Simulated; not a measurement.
# Lu2S3Na2, PBEsol: a self-consistent calculation at fixed positions

Program: an electronic-structure code (development build), plane waves with its own PAW datasets. The cell is a crystal's, with a point defect. It was generated, and needn't be a real material.

## Input

Lengths are in Å, energies in eV and positions fractional. Keys for the starting density, mixing and convergence are left out.

```yaml
crystal:
  lattice:
    - [5.940992, 3.454771, 0.051651]
    - [-1.95719, 3.414691, -0.01296]
    - [0.043018, -2.276908, 6.572983]
  atoms:
    - { symbol: Lu, position: [0.982948, 0.025207, 0.015614] }
    - { symbol: Lu, position: [0.523957, 0.527122, 0.004933] }
    - { symbol: S, position: [0.640947, 0.892428, 0.796328] }
    - { symbol: S, position: [0.369539, 0.114827, 0.239441] }
    - { symbol: S, position: [0.904994, 0.539687, 0.222074] }
    - { symbol: Na, position: [0.260322, 0.777247, 0.512803] }
    - { symbol: Na, position: [0.734544, 0.243606, 0.484372] }
kpoints:
  mp_grid: { grid: [3, 5, 3], shift: [0.0, 0.0, 0.5] }
magnetization:
  spin_polarized: false
scf:
  occupations: { method: fermi_dirac }
  lower_state_search: "off"
hamiltonian:
  pseudopotentials: { kind: paw }
  xc: pbesol
basis:
  ecutwfc: 420
```

## Result

- Free energy: -34838.3183 eV per cell, -4976.9026 eV per atom (its zero depends on the PAW datasets)
- Energy extrapolated to zero smearing: -34838.2773 eV per cell
- Valence electrons: 86
- k-points at the start of the run: 23
- Spin: not polarised

Electrons near each atom are the smooth valence density's integral over a sphere (radii in Å: Lu 1.40, S 1.32, Na 1.40). The spheres may overlap, only waves up to 11 Å⁻¹ are summed, and the values aren't ionic charges.

| Atom | Electrons |
|---|---|
| Lu 1 | 23.07 |
| Lu 2 | 22.84 |
| S 3 | 5.46 |
| S 4 | 5.33 |
| S 5 | 5.55 |
| Na 6 | 8.24 |
| Na 7 | 8.25 |

Long-wave Fourier components of the smooth valence density, as its integral over the cell times exp(-iG·r), in electrons:

| h k l | d, Å | Re | Im |
|---|---|---|---|
| 1 0 0 | 6.787 | -3.69 | 8.83 |
| 0 0 1 | 6.574 | 31.5 | -8.27 |
| 1 0 -1 | 5.143 | 3.44 | 11.5 |
| 1 0 1 | 4.390 | -1.18 | 2.11 |
| 0 1 -1 | 3.777 | 4.03 | -1.27 |
| 0 1 0 | 3.764 | 3.57 | 0.77 |
| 2 0 0 | 3.394 | 21.9 | 1.03 |
| 1 1 -1 | 3.373 | 22.3 | -6.64 |
| 1 -1 0 | 3.349 | 19.6 | 1.75 |
| 0 0 2 | 3.287 | 40.7 | -4.17 |
| 1 1 0 | 3.237 | 39.3 | -7.97 |
| 1 -1 1 | 3.233 | 40.5 | 6.44 |
| 2 0 -1 | 3.229 | 39.2 | 2.40 |
| 1 0 -2 | 3.159 | 2.71 | 7.29 |

This state isn't known to be the ground state.
